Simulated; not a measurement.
# Na5O5Pb, a composed functional: a self-consistent calculation at fixed positions

Program: an electronic-structure code (development build), plane waves with its own PAW datasets. The cell is a crystal's, with a point defect. It was generated, and needn't be a real material.

## Input

Lengths are in Å, energies in eV and positions fractional. Keys for the starting density, mixing and convergence are left out.

```yaml
crystal:
  lattice:
    - [-0.039726, 0.001832, 5.607069]
    - [3.946097, -3.908429, 2.774653]
    - [3.945327, 3.867933, -2.829868]
  atoms:
    - { symbol: Na, position: [0.302516, 0.991338, 0.571443] }
    - { symbol: Na, position: [0.709676, 0.995088, 0.407545] }
    - { symbol: Na, position: [0.684251, 0.596593, 0.976364] }
    - { symbol: O, position: [0.000432, 0.247034, 0.260786] }
    - { symbol: O, position: [0.295987, 0.728325, 0.303574] }
    - { symbol: O, position: [0.988802, 0.723428, 0.737729] }
    - { symbol: O, position: [0.744112, 0.264795, 0.751419] }
    - { symbol: O, position: [0.500204, 0.967587, 0.019486] }
    - { symbol: Na, position: [0.74973, 0.469885, 0.466901] }
    - { symbol: Na, position: [0.25656, 0.502101, 0.489754] }
    - { symbol: Pb, position: [0.097523, 0.990594, 0.997034] }
kpoints:
  mp_grid: { grid: [4, 3, 3], shift: [0.0, 0.0, 0.0] }
magnetization:
  spin_polarized: false
scf:
  occupations: { method: fermi_dirac, width: 0.0231 }
  lower_state_search: "off"
hamiltonian:
  pseudopotentials: { kind: paw }
  xc: { exchange: { rpbe: 0.86, rpw86: 0.14 }, correlation: pbe }
total_charge: -1
basis:
  ecutwfc: 420
```

## Result

- Free energy: -22224.5389 eV per cell, -2020.4126 eV per atom (its zero depends on the PAW datasets)
- Energy extrapolated to zero smearing: -22224.5389 eV per cell
- Valence electrons: 90
- k-points at the start of the run: 19
- Spin: not polarised

Electrons near each atom are the smooth valence density's integral over a sphere (radii in Å: Na 1.40, O 0.95, Pb 1.40). The spheres may overlap, only waves up to 11 Å⁻¹ are summed, and the values aren't ionic charges.

| Atom | Electrons |
|---|---|
| Na 1 | 8.58 |
| Na 2 | 8.49 |
| Na 3 | 8.54 |
| O 4 | 5.66 |
| O 5 | 5.64 |
| O 6 | 5.59 |
| O 7 | 5.66 |
| O 8 | 5.64 |
| Na 9 | 8.59 |
| Na 10 | 8.54 |
| Pb 11 | 12.26 |

Long-wave Fourier components of the smooth valence density, as its integral over the cell times exp(-iG·r), in electrons:

| h k l | d, Å | Re | Im |
|---|---|---|---|
| 0 1 0 | 5.568 | 8.15 | 5.55 |
| 0 0 1 | 5.511 | -7.45 | -2.09 |
| 1 0 -1 | 4.601 | 7.35 | 1.63 |
| 1 0 0 | 4.549 | 4.25 | 1.88 |
| 1 1 -1 | 4.547 | 6.14 | -12.8 |
| 1 1 0 | 4.540 | 9.20 | -15.1 |
| 0 1 1 | 3.945 | 9.32 | 3.55 |
| 0 1 -1 | 3.889 | 11.3 | 5.58 |
| 1 -1 -1 | 3.007 | -4.86 | -8.21 |
| 1 0 -2 | 2.988 | 0.28 | -1.54 |
| 1 -1 0 | 2.980 | -7.23 | -5.34 |
| 1 2 0 | 2.972 | -8.78 | -3.22 |
| 1 2 -1 | 2.962 | -3.22 | -3.04 |
| 1 1 -2 | 2.961 | -1.42 | -15.1 |

This state isn't known to be the ground state.
